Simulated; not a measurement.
# Na2Bi2, PBEsol: a self-consistent calculation at fixed positions

Program: an electronic-structure code (development build), plane waves with its own PAW datasets. The cell is a known structure type with other elements put in, then strained and with its atoms displaced. It was generated, and needn't be a real material.

## Input

Lengths are in Å, energies in eV and positions fractional. Keys for the starting density, mixing and convergence are left out.

```yaml
crystal:
  lattice:
    - [-0.017122, 3.931453, 3.914705]
    - [3.835762, 0.068609, 3.828974]
    - [3.895405, 3.905365, 0.008966]
  atoms:
    - { symbol: Na, position: [0.116039, 0.15683, 0.096467] }
    - { symbol: Na, position: [0.851873, 0.870007, 0.91447] }
    - { symbol: Bi, position: [0.376822, 0.339141, 0.411259] }
    - { symbol: Bi, position: [0.682761, 0.543244, 0.639996] }
kpoints:
  mp_grid: { grid: [4, 4, 4], shift: [0.5, 0.5, 0.0] }
magnetization:
  spin_polarized: false
scf:
  occupations: { method: fermi_dirac }
  lower_state_search: "off"
hamiltonian:
  pseudopotentials: { kind: paw }
  xc: pbesol
basis:
  ecutwfc: 420
```

## Result

- Free energy: -27436.4840 eV per cell, -6859.1210 eV per atom (its zero depends on the PAW datasets)
- Energy extrapolated to zero smearing: -27436.4613 eV per cell
- Valence electrons: 48
- k-points at the start of the run: 32
- Spin: not polarised

Electrons near each atom are the smooth valence density's integral over a sphere (radii in Å: Na 1.40, Bi 1.40). The spheres may overlap, only waves up to 11 Å⁻¹ are summed, and the values aren't ionic charges.

| Atom | Electrons |
|---|---|
| Na 1 | 8.27 |
| Na 2 | 8.28 |
| Bi 3 | 12.82 |
| Bi 4 | 12.84 |

Long-wave Fourier components of the smooth valence density, as its integral over the cell times exp(-iG·r), in electrons:

| h k l | d, Å | Re | Im |
|---|---|---|---|
| 1 0 0 | 4.524 | -2.24 | 3.40 |
| 1 1 1 | 4.497 | 4.88 | 0.50 |
| 0 0 1 | 4.484 | -3.60 | 2.22 |
| 0 1 0 | 4.392 | -6.88 | -7.07 |
| 1 0 1 | 3.883 | 0.39 | 0.91 |
| 0 1 1 | 3.873 | 5.53 | 0.70 |
| 1 1 0 | 3.866 | -2.94 | -0.16 |
| 2 1 1 | 2.774 | -26.9 | 1.29 |
| 1 0 -1 | 2.764 | 26.1 | 1.31 |
| 1 1 2 | 2.758 | -26.3 | 2.61 |
| 1 -1 0 | 2.727 | 23.8 | -4.70 |
| 1 2 1 | 2.709 | -25.3 | -3.91 |
| 0 1 -1 | 2.707 | 23.9 | 6.37 |
| 2 1 2 | 2.359 | -2.89 | -2.92 |

This state isn't known to be the ground state.
